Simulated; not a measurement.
# Rh2Si2Gd2, PBE: a self-consistent calculation at fixed positions

Program: an electronic-structure code (development build), plane waves with its own PAW datasets. The cell is a known structure type with other elements put in, then strained and with its atoms displaced. It was generated, and needn't be a real material.

## Input

Lengths are in Å, energies in eV and positions fractional. Keys for the starting density, mixing and convergence are left out.

```yaml
crystal:
  lattice:
    - [4.071761, 0.108666, 0.058401]
    - [0.108666, 4.008023, -0.034496]
    - [0.092171, -0.054443, 6.604802]
  atoms:
    - { symbol: Rh, position: [0.763938, 0.265696, 0.968773] }
    - { symbol: Rh, position: [0.300392, 0.736402, 0.02735] }
    - { symbol: Si, position: [0.227991, 0.158051, 0.217304] }
    - { symbol: Si, position: [0.694221, 0.746434, 0.824112] }
    - { symbol: Gd, position: [0.248651, 0.230771, 0.649341] }
    - { symbol: Gd, position: [0.795432, 0.755447, 0.363122] }
kpoints:
  mp_grid: { grid: [5, 5, 3], shift: [0.5, 0.0, 0.0] }
magnetization:
  spin_polarized: false
scf:
  occupations: { method: fermi_dirac }
  lower_state_search: "off"
hamiltonian:
  pseudopotentials: { kind: paw }
  xc: pbe
basis:
  ecutwfc: 420
```

## Result

- Free energy: -32730.8606 eV per cell, -5455.1434 eV per atom (its zero depends on the PAW datasets)
- Energy extrapolated to zero smearing: -32730.0803 eV per cell
- Valence electrons: 78
- k-points at the start of the run: 38
- Spin: not polarised

Electrons near each atom are the smooth valence density's integral over a sphere (radii in Å: Rh 1.40, Si 1.40, Gd 1.40). The spheres may overlap, only waves up to 11 Å⁻¹ are summed, and the values aren't ionic charges.

| Atom | Electrons |
|---|---|
| Rh 1 | 16.67 |
| Rh 2 | 16.87 |
| Si 3 | 4.02 |
| Si 4 | 4.49 |
| Gd 5 | 16.00 |
| Gd 6 | 16.01 |

Long-wave Fourier components of the smooth valence density, as its integral over the cell times exp(-iG·r), in electrons:

| h k l | d, Å | Re | Im |
|---|---|---|---|
| 0 0 1 | 6.602 | 12.6 | 0.86 |
| 1 0 0 | 4.066 | 0.41 | -0.04 |
| 0 1 0 | 4.003 | 0.74 | 0.42 |
| 1 0 1 | 3.508 | 5.85 | -1.92 |
| 0 1 -1 | 3.451 | -23.2 | -0.12 |
| 1 0 -1 | 3.418 | -15.9 | 2.73 |
| 0 1 1 | 3.396 | 16.8 | -0.34 |
| 0 0 2 | 3.301 | 14.1 | 1.61 |
| 1 1 0 | 2.933 | -1.15 | -3.70 |
| 1 -1 0 | 2.779 | 1.62 | 0.19 |
| 1 1 1 | 2.688 | 32.7 | -6.09 |
| 1 1 -1 | 2.673 | 26.6 | -4.80 |
| 1 0 2 | 2.600 | -27.1 | 5.50 |
| 1 -1 1 | 2.591 | -29.2 | 5.83 |

This state isn't known to be the ground state.
